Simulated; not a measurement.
# YbP, PBE: a self-consistent calculation at fixed positions

Program: an electronic-structure code (development build), plane waves with its own PAW datasets. The cell is a known structure type with other elements put in, at an estimated volume. It was generated, and needn't be a real material.

## Input

Lengths are in Å, energies in eV and positions fractional. Keys for the starting density, mixing and convergence are left out.

```yaml
crystal:
  lattice:
    - [0.0, 2.750418, 2.750418]
    - [2.750418, 0.0, 2.750418]
    - [2.750418, 2.750418, 0.0]
  atoms:
    - { symbol: Yb, position: [0.0, 0.0, 0.0] }
    - { symbol: P, position: [0.5, 0.5, 0.5] }
kpoints:
  mp_grid: { grid: [6, 6, 6], shift: [0.0, 0.0, 0.0] }
magnetization:
  spin_polarized: false
scf:
  occupations: { method: fermi_dirac }
  lower_state_search: "off"
hamiltonian:
  pseudopotentials: { kind: paw }
  xc: pbe
basis:
  ecutwfc: 420
```

## Result

- Free energy: -14553.1234 eV per cell, -7276.5617 eV per atom (its zero depends on the PAW datasets)
- Energy extrapolated to zero smearing: -14553.0577 eV per cell
- Valence electrons: 29
- k-points at the start of the run: 16
- Spin: not polarised

Electrons near each atom are the smooth valence density's integral over a sphere (radii in Å: Yb 1.40, P 1.39). The spheres may overlap, only waves up to 11 Å⁻¹ are summed, and the values aren't ionic charges.

| Atom | Electrons |
|---|---|
| Yb 1 | 22.13 |
| P 2 | 4.64 |

Long-wave Fourier components of the smooth valence density, as its integral over the cell times exp(-iG·r), in electrons:

| h k l | d, Å | Re | Im |
|---|---|---|---|
| 0 1 0 | 3.176 | 14.9 | 0.00 |
| 1 0 0 | 3.176 | 14.9 | 0.00 |
| 0 0 1 | 3.176 | 14.9 | 0.00 |
| 1 1 1 | 3.176 | 14.9 | 0.00 |
| 0 1 1 | 2.750 | 17.0 | 0.00 |
| 1 0 1 | 2.750 | 17.0 | 0.00 |
| 1 1 0 | 2.750 | 17.0 | 0.00 |
| 1 -1 0 | 1.945 | 11.7 | 0.00 |
| 0 1 -1 | 1.945 | 11.7 | 0.00 |
| 1 0 -1 | 1.945 | 11.7 | 0.00 |
| 1 2 1 | 1.945 | 11.7 | 0.00 |
| 2 1 1 | 1.945 | 11.7 | 0.00 |
| 1 1 2 | 1.945 | 11.7 | 0.00 |
| 0 2 1 | 1.659 | 9.47 | 0.00 |

This state isn't known to be the ground state.
